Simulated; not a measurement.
# Sb4Ce4Te4, PBE: a self-consistent calculation at fixed positions

Program: an electronic-structure code (development build), plane waves with its own PAW datasets. The cell is strained, with displaced atoms. It was generated, and needn't be a real material.

## Input

Lengths are in Å, energies in eV and positions fractional. Keys for the starting density, mixing and convergence are left out.

```yaml
crystal:
  lattice:
    - [18.813454, 0.075594, -0.248399]
    - [0.017278, 4.394056, -0.007367]
    - [-0.056958, -0.007391, 4.443985]
  atoms:
    - { symbol: Sb, position: [0.504354, 0.7273, 0.225749] }
    - { symbol: Sb, position: [0.997689, 0.250758, 0.723918] }
    - { symbol: Sb, position: [0.995659, 0.753971, 0.222967] }
    - { symbol: Sb, position: [0.503162, 0.259771, 0.782278] }
    - { symbol: Ce, position: [0.362523, 0.241592, 0.239099] }
    - { symbol: Ce, position: [0.140853, 0.736695, 0.773009] }
    - { symbol: Ce, position: [0.861383, 0.251815, 0.273109] }
    - { symbol: Ce, position: [0.640925, 0.758181, 0.765661] }
    - { symbol: Te, position: [0.180948, 0.256141, 0.24612] }
    - { symbol: Te, position: [0.317408, 0.744809, 0.737649] }
    - { symbol: Te, position: [0.687299, 0.246076, 0.264552] }
    - { symbol: Te, position: [0.821148, 0.73051, 0.747249] }
kpoints:
  mp_grid: { grid: [1, 4, 4], shift: [0.5, 0.5, 0.0] }
magnetization:
  spin_polarized: false
scf:
  occupations: { method: fermi_dirac }
  lower_state_search: "off"
hamiltonian:
  pseudopotentials: { kind: paw }
  xc: pbe
basis:
  ecutwfc: 420
```

## Result

- Free energy: -80173.7833 eV per cell, -6681.1486 eV per atom (its zero depends on the PAW datasets)
- Energy extrapolated to zero smearing: -80173.2765 eV per cell
- Valence electrons: 172
- k-points at the start of the run: 8
- Spin: not polarised

Electrons near each atom are the smooth valence density's integral over a sphere (radii in Å: Sb 1.40, Ce 1.40, Te 1.40). The spheres may overlap, only waves up to 11 Å⁻¹ are summed, and the values aren't ionic charges.

| Atom | Electrons |
|---|---|
| Sb 1 | 13.11 |
| Sb 2 | 13.08 |
| Sb 3 | 13.08 |
| Sb 4 | 13.11 |
| Ce 5 | 9.25 |
| Ce 6 | 9.27 |
| Ce 7 | 9.30 |
| Ce 8 | 9.27 |
| Te 9 | 14.20 |
| Te 10 | 14.19 |
| Te 11 | 14.19 |
| Te 12 | 14.20 |

Long-wave Fourier components of the smooth valence density, as the integral over the cell of the density times exp(-iG·r), in electrons:

| h k l | d, Å | Re | Im |
|---|---|---|---|
| 1 0 0 | 18.808 | 0.86 | 1.47 |
| 2 0 0 | 9.404 | 8.79 | 0.85 |
| 3 0 0 | 6.269 | -0.87 | 2.67 |
| 4 0 0 | 4.702 | 11.3 | 1.01 |
| 0 0 1 | 4.443 | 3.35 | -0.11 |
| 0 1 0 | 4.394 | -4.10 | -0.22 |
| 1 0 -1 | 4.349 | -4.33 | -1.93 |
| 1 0 1 | 4.299 | -3.42 | -2.01 |
| 1 1 0 | 4.286 | 1.02 | -0.05 |
| 1 -1 0 | 4.271 | 0.59 | 0.21 |
| 2 0 -1 | 4.058 | 13.5 | -2.78 |
| 2 1 0 | 3.993 | -9.43 | -0.44 |
| 2 0 1 | 3.977 | -3.74 | -2.36 |
| 2 -1 0 | 3.969 | 7.99 | -0.85 |

This state isn't known to be the ground state. Spin polarisation was switched off, and a magnetic state may lie much lower.
